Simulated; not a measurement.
# CeSi2Ru2, PBE: a self-consistent calculation at fixed positions

Program: an electronic-structure code (development build), plane waves with its own PAW datasets. The cell is a known structure type with other elements put in, at an estimated volume. It was generated, and needn't be a real material.

## Input

Lengths are in Å, energies in eV and positions fractional. Keys for the starting density, mixing and convergence are left out.

```yaml
crystal:
  lattice:
    - [0.0, 4.25544499, 0.0]
    - [4.25544499, 0.0, 0.0]
    - [2.12772299, 2.12772299, -4.84477874]
  atoms:
    - { symbol: Ce, position: [0.0, 0.0, 0.0], spin: 1, spin_axis: [1.0, 0.0, 0.0] }
    - { symbol: Si, position: [0.378, 0.378, 0.244] }
    - { symbol: Si, position: [0.622, 0.622, 0.756] }
    - { symbol: Ru, position: [0.75, 0.25, 0.5], spin: 2, spin_axis: [1.0, 1.0e-05, 0.0] }
    - { symbol: Ru, position: [0.25, 0.75, 0.5], spin: 2, spin_axis: [-0.50002, 0.86602, 0.0] }
kpoints:
  mp_grid: { grid: [5, 5, 4], shift: [0.0, 0.0, 0.5] }
magnetization:
  noncollinear: true
  spin_orbit: false
scf:
  occupations: { method: fermi_dirac }
hamiltonian:
  pseudopotentials: { kind: paw }
  xc: pbe
basis:
  ecutwfc: 420
```

## Result

- Free energy: -19608.7842 eV per cell, -3921.7568 eV per atom (its zero depends on the PAW datasets)
- Energy extrapolated to zero smearing: -19608.6823 eV per cell
- Valence electrons: 52
- k-points at the start of the run: 30
- Spin: spinor wavefunctions
- Total spin moment of the cell: about (0.5, 0.0, 0.0) μB

Electrons near each atom are the smooth valence density's integral over a sphere (radii in Å: Ce 1.40, Si 1.40, Ru 1.40). The spheres may overlap, only waves up to 11 Å⁻¹ are summed, and the values aren't ionic charges. The spin moments are the program's own, under a smooth weight round each atom that overlaps its neighbours', so an atom can show some of a neighbour's spin and they needn't add up to the total.

| Atom | Electrons | Spin moment (x, y, z), μB |
|---|---|---|
| Ce 1 | 9.30 | 0.37, -0.02, 0.00 |
| Si 2 | 3.81 | 0.00, 0.00, 0.00 |
| Si 3 | 3.81 | 0.00, 0.00, 0.00 |
| Ru 4 | 15.28 | -0.01, 0.00, 0.00 |
| Ru 5 | 15.28 | -0.01, 0.00, 0.00 |

Long-wave Fourier components of the smooth valence density, as its integral over the cell times exp(-iG·r), in electrons:

| h k l | d, Å | Re | Im |
|---|---|---|---|
| 0 0 1 | 4.845 | -18.0 | 0.00 |
| 0 1 0 | 3.896 | 3.82 | 0.00 |
| 1 0 0 | 3.896 | 3.82 | 0.00 |
| 0 1 1 | 3.896 | 3.82 | 0.00 |
| 1 0 1 | 3.896 | 3.82 | 0.00 |
| 1 -1 0 | 3.009 | -12.7 | 0.00 |
| 1 1 1 | 3.009 | -12.7 | 0.00 |
| 0 1 -1 | 2.573 | 4.15 | 0.00 |
| 1 0 -1 | 2.573 | 4.15 | 0.00 |
| 0 1 2 | 2.573 | 4.15 | 0.00 |
| 1 0 2 | 2.573 | 4.15 | 0.00 |
| 1 1 0 | 2.556 | 19.6 | 0.00 |
| 1 1 2 | 2.556 | 19.6 | 0.00 |
| 1 -1 1 | 2.556 | 19.6 | 0.00 |

This state isn't known to be the ground state. An open f shell has many self-consistent states, and a run often ends in a higher one.
